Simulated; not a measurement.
# Br8Pa2, a composed functional: a self-consistent calculation at fixed positions

Program: an electronic-structure code (development build), plane waves with its own PAW datasets. The cell matches entry 1527192 of the Crystallography Open Database, at 1.025 times its volume per atom.

## Input

Lengths are in Å, energies in eV and positions fractional. Keys for the starting density, mixing and convergence are left out.

```yaml
crystal:
  lattice:
    - [-4.449092, 4.449092, 4.011947]
    - [4.449092, -4.449092, 4.011947]
    - [4.449092, 4.449092, -4.011947]
  atoms:
    - { symbol: Br, position: [0.361, 0.804, 0.557] }
    - { symbol: Br, position: [0.804, 0.747, 0.443] }
    - { symbol: Br, position: [0.747, 0.804, 0.943] }
    - { symbol: Br, position: [0.804, 0.361, 0.057] }
    - { symbol: Br, position: [0.639, 0.196, 0.443] }
    - { symbol: Br, position: [0.196, 0.639, 0.943] }
    - { symbol: Br, position: [0.253, 0.196, 0.057] }
    - { symbol: Br, position: [0.196, 0.253, 0.557] }
    - { symbol: Pa, position: [0.125, 0.875, 0.25] }
    - { symbol: Pa, position: [0.875, 0.125, 0.75] }
kpoints:
  mp_grid: { grid: [3, 3, 3], shift: [0.0, 0.0, 0.0] }
magnetization:
  spin_polarized: false
scf:
  occupations: { method: fermi_dirac }
  lower_state_search: "off"
hamiltonian:
  pseudopotentials: { kind: paw }
  xc: { exchange: r2scan, correlation: pbesol }
basis:
  ecutwfc: 500
```

## Result

- Free energy: -49756.3340 eV per cell, -4975.6334 eV per atom (its zero depends on the PAW datasets)
- Energy extrapolated to zero smearing: -49756.1133 eV per cell
- Valence electrons: 82
- k-points at the start of the run: 6
- Spin: not polarised

Electrons near each atom are the smooth valence density's integral over a sphere (radii in Å: Br 1.40, Pa 1.40). The spheres may overlap, only waves up to 11 Å⁻¹ are summed, and the values aren't ionic charges.

| Atom | Electrons |
|---|---|
| Br 1 | 6.18 |
| Br 2 | 6.18 |
| Br 3 | 6.18 |
| Br 4 | 6.18 |
| Br 5 | 6.18 |
| Br 6 | 6.18 |
| Br 7 | 6.18 |
| Br 8 | 6.18 |
| Pa 9 | 9.57 |
| Pa 10 | 9.57 |

Long-wave Fourier components of the smooth valence density, as its integral over the cell times exp(-iG·r), in electrons:

| h k l | d, Å | Re | Im |
|---|---|---|---|
| 0 1 0 | 5.959 | 13.4 | 0.00 |
| 0 1 -1 | 5.959 | -13.4 | 0.00 |
| 1 0 0 | 5.959 | 13.4 | 0.00 |
| 1 0 -1 | 5.959 | 13.4 | 0.00 |
| 1 -1 1 | 4.449 | -19.7 | 0.00 |
| 1 -1 -1 | 4.449 | 19.7 | 0.00 |
| 0 1 1 | 3.565 | -0.23 | 0.00 |
| 0 1 -2 | 3.565 | 0.23 | 0.00 |
| 1 0 1 | 3.565 | 0.23 | 0.00 |
| 1 0 -2 | 3.565 | 0.23 | 0.00 |
| 1 -2 0 | 3.565 | 0.23 | 0.00 |
| 1 -2 1 | 3.565 | 0.23 | 0.00 |
| 2 -1 0 | 3.565 | 0.23 | 0.00 |
| 2 -1 -1 | 3.565 | -0.23 | 0.00 |

This state isn't known to be the ground state.
